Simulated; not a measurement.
# Ta2Se4Pb2, PBE: a self-consistent calculation at fixed positions

Program: an electronic-structure code (development build), plane waves with its own PAW datasets. The cell is strained, with displaced atoms. It was generated, and needn't be a real material.

## Input

Lengths are in Å, energies in eV and positions fractional. Keys for the starting density, mixing and convergence are left out.

```yaml
crystal:
  lattice:
    - [5.012664, 2.977662, 0.024099]
    - [-1.673749, 2.982618, 0.004439]
    - [0.026717, 0.029358, 9.155771]
  atoms:
    - { symbol: Ta, position: [0.15813, 0.546745, 0.499694] }
    - { symbol: Ta, position: [0.671896, 0.976976, 0.479333] }
    - { symbol: Se, position: [0.038004, 0.991818, 0.31991] }
    - { symbol: Se, position: [0.492311, 0.541048, 0.308121] }
    - { symbol: Se, position: [0.985044, 0.975164, 0.682768] }
    - { symbol: Se, position: [0.500531, 0.514017, 0.69458] }
    - { symbol: Pb, position: [0.014201, 0.002806, 0.986644] }
    - { symbol: Pb, position: [0.483475, 0.505592, 0.99921] }
kpoints:
  mp_grid: { grid: [3, 5, 2], shift: [0.5, 0.5, 0.5] }
magnetization:
  spin_polarized: false
scf:
  occupations: { method: fermi_dirac }
  lower_state_search: "off"
hamiltonian:
  pseudopotentials: { kind: paw }
  xc: pbe
basis:
  ecutwfc: 420
```

## Result

- Free energy: -65557.2525 eV per cell, -8194.6566 eV per atom (its zero depends on the PAW datasets)
- Energy extrapolated to zero smearing: -65557.2001 eV per cell
- Valence electrons: 118
- k-points at the start of the run: 15
- Spin: not polarised

Electrons near each atom are the smooth valence density's integral over a sphere (radii in Å: Ta 1.40, Se 1.40, Pb 1.40). The spheres may overlap, only waves up to 11 Å⁻¹ are summed, and the values aren't ionic charges.

| Atom | Electrons |
|---|---|
| Ta 1 | 11.43 |
| Ta 2 | 11.22 |
| Se 3 | 15.38 |
| Se 4 | 15.32 |
| Se 5 | 15.27 |
| Se 6 | 15.09 |
| Pb 7 | 11.99 |
| Pb 8 | 12.02 |

Long-wave Fourier components of the smooth valence density, as the integral over the cell of the density times exp(-iG·r), in electrons:

| h k l | d, Å | Re | Im |
|---|---|---|---|
| 0 0 1 | 9.155 | -21.4 | -0.21 |
| 1 0 0 | 5.829 | 0.35 | -4.41 |
| 1 0 1 | 4.935 | -6.03 | 0.34 |
| 1 0 -1 | 4.899 | 1.02 | -3.04 |
| 0 0 2 | 4.578 | 1.54 | 4.89 |
| 1 0 2 | 3.615 | 5.27 | 0.07 |
| 1 0 -2 | 3.586 | 1.60 | -0.30 |
| 0 1 0 | 3.419 | 0.49 | 9.91 |
| 0 1 1 | 3.206 | -0.96 | -5.98 |
| 0 1 -1 | 3.200 | -2.63 | -4.62 |
| 0 0 3 | 3.052 | 42.9 | -1.63 |
| 1 1 0 | 2.981 | 51.6 | 8.62 |
| 1 -1 0 | 2.918 | 49.1 | 10.9 |
| 2 0 0 | 2.914 | 49.4 | -12.8 |

This state isn't known to be the ground state.
